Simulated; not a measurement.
# Br8O4Zn2, r2SCAN: a self-consistent calculation at fixed positions

Program: an electronic-structure code (development build), plane waves with its own PAW datasets. The cell is a known structure type with other elements put in, then strained and with its atoms displaced. It was generated, and needn't be a real material.

## Input

Lengths are in Å, energies in eV and positions fractional. Keys for the starting density, mixing and convergence are left out.

```yaml
crystal:
  lattice:
    - [8.120087, 0.086936, -0.011821]
    - [0.07104, 6.890949, 0.219662]
    - [-2.088942, 0.177271, 6.19396]
  atoms:
    - { symbol: Br, position: [0.948089, 0.241733, 0.102044] }
    - { symbol: Br, position: [0.078059, 0.748206, 0.894193] }
    - { symbol: Br, position: [0.361391, 0.260051, 0.076703] }
    - { symbol: Br, position: [0.639107, 0.740697, 0.93044] }
    - { symbol: O, position: [0.038985, 0.240037, 0.682575] }
    - { symbol: O, position: [0.965718, 0.753505, 0.306082] }
    - { symbol: Zn, position: [0.21031, 0.238769, 0.276951] }
    - { symbol: Zn, position: [0.782541, 0.755251, 0.714502] }
    - { symbol: Br, position: [0.258934, 0.508245, 0.504134] }
    - { symbol: Br, position: [0.737308, 0.013867, 0.493311] }
    - { symbol: Br, position: [0.737045, 0.505229, 0.51142] }
    - { symbol: Br, position: [0.258785, 0.008425, 0.500755] }
    - { symbol: O, position: [0.570147, 0.225569, 0.776821] }
    - { symbol: O, position: [0.443939, 0.753261, 0.23074] }
kpoints:
  mp_grid: { grid: [3, 3, 3], shift: [0.0, 0.5, 0.5] }
magnetization:
  spin_polarized: false
scf:
  occupations: { method: fermi_dirac }
  lower_state_search: "off"
hamiltonian:
  pseudopotentials: { kind: paw }
  xc: r2scan
basis:
  ecutwfc: 500
```

## Result

- Free energy: -31243.6370 eV per cell, -2231.6884 eV per atom (its zero depends on the PAW datasets)
- Energy extrapolated to zero smearing: -31243.2239 eV per cell
- Valence electrons: 104
- k-points at the start of the run: 14
- Spin: not polarised

Electrons near each atom are the smooth valence density's integral over a sphere (radii in Å: Br 1.40, O 0.95, Zn 1.40). The spheres may overlap, only waves up to 11 Å⁻¹ are summed, and the values aren't ionic charges.

| Atom | Electrons |
|---|---|
| Br 1 | 6.16 |
| Br 2 | 5.95 |
| Br 3 | 6.15 |
| Br 4 | 6.10 |
| O 5 | 5.12 |
| O 6 | 5.12 |
| Zn 7 | 12.56 |
| Zn 8 | 12.17 |
| Br 9 | 5.81 |
| Br 10 | 5.95 |
| Br 11 | 5.93 |
| Br 12 | 6.11 |
| O 13 | 5.13 |
| O 14 | 5.13 |

Long-wave Fourier components of the smooth valence density, as its integral over the cell times exp(-iG·r), in electrons:

| h k l | d, Å | Re | Im |
|---|---|---|---|
| 1 0 0 | 7.686 | 7.29 | -0.51 |
| 0 1 0 | 6.879 | 2.12 | -0.21 |
| 0 0 1 | 6.181 | -9.96 | -0.09 |
| 1 0 -1 | 5.819 | 19.9 | -0.33 |
| 1 1 0 | 5.232 | -21.5 | -0.94 |
| 1 -1 0 | 5.026 | 22.2 | 0.91 |
| 0 1 1 | 4.752 | -10.3 | -0.43 |
| 1 -1 -1 | 4.509 | -7.81 | 1.62 |
| 0 1 -1 | 4.458 | 8.67 | 0.13 |
| 1 1 -1 | 4.379 | 9.24 | 0.17 |
| 1 0 1 | 4.201 | -24.6 | -1.06 |
| 2 0 -1 | 3.870 | 9.70 | 1.46 |
| 2 0 0 | 3.843 | -12.7 | -2.92 |
| 1 1 1 | 3.695 | -4.97 | 0.47 |

This state isn't known to be the ground state.
